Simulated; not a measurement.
# Co3RbTe2, PBE with spin-orbit coupling: a self-consistent calculation at fixed positions

Program: an electronic-structure code (development build), plane waves with its own PAW datasets. The cell is a known structure type with other elements put in, then strained and with its atoms displaced. It was generated, and needn't be a real material.

## Input

Lengths are in Å, energies in eV and positions fractional. Keys for the starting density, mixing and convergence are left out.

```yaml
crystal:
  lattice:
    - [5.995776, 0.028158, -0.071209]
    - [-2.973503, 5.060664, 0.04248]
    - [-0.060863, 0.006786, 5.022061]
  atoms:
    - { symbol: Co, position: [0.499417, 0.002236, 0.978421] }
    - { symbol: Co, position: [0.983211, 0.456186, 0.006769] }
    - { symbol: Co, position: [0.52097, 0.536774, 0.01511] }
    - { symbol: Rb, position: [0.999652, 0.001638, 0.488442] }
    - { symbol: Te, position: [0.642436, 0.362817, 0.319626] }
    - { symbol: Te, position: [0.383456, 0.697825, 0.656628] }
kpoints:
  mp_grid: { grid: [4, 4, 4], shift: [0.0, 0.0, 0.5] }
magnetization:
  noncollinear: true
  spin_orbit: true
scf:
  occupations: { method: fermi_dirac, width: 0.0909 }
hamiltonian:
  pseudopotentials: { kind: paw_fr }
  xc: pbe
basis:
  ecutwfc: 420
```

## Result

- Free energy: -32607.9479 eV per cell, -5434.6580 eV per atom (its zero depends on the PAW datasets)
- Energy extrapolated to zero smearing: -32607.7690 eV per cell
- Valence electrons: 92
- k-points at the start of the run: 32
- Spin: spinor wavefunctions, with every site's spin moment under 0.01 μB

Electrons near each atom are the smooth valence density's integral over a sphere (radii in Å: Co 1.39, Rb 1.40, Te 1.40). The spheres may overlap, only waves up to 11 Å⁻¹ are summed, and the values aren't ionic charges.

| Atom | Electrons |
|---|---|
| Co 1 | 16.57 |
| Co 2 | 16.24 |
| Co 3 | 16.89 |
| Rb 4 | 7.48 |
| Te 5 | 14.48 |
| Te 6 | 14.33 |

Long-wave Fourier components of the smooth valence density, as its integral over the cell times exp(-iG·r), in electrons:

| h k l | d, Å | Re | Im |
|---|---|---|---|
| 1 0 0 | 5.183 | -26.5 | 5.05 |
| 1 -1 0 | 5.140 | -15.9 | 3.06 |
| 0 1 0 | 5.075 | -20.2 | 1.52 |
| 0 0 1 | 5.021 | 26.0 | -1.45 |
| 1 0 -1 | 3.642 | -25.3 | 5.77 |
| 1 -1 -1 | 3.632 | 2.40 | 7.05 |
| 0 1 1 | 3.574 | -28.6 | 3.91 |
| 1 0 1 | 3.572 | 2.60 | 1.52 |
| 0 1 -1 | 3.564 | 2.74 | -9.67 |
| 1 -1 1 | 3.553 | -32.6 | -2.32 |
| 2 -1 0 | 2.997 | 8.34 | 1.93 |
| 1 1 0 | 2.958 | 9.05 | -13.8 |
| 1 -2 0 | 2.934 | 8.15 | -4.31 |
| 2 -1 -1 | 2.601 | -28.6 | -1.11 |

This state isn't known to be the ground state.
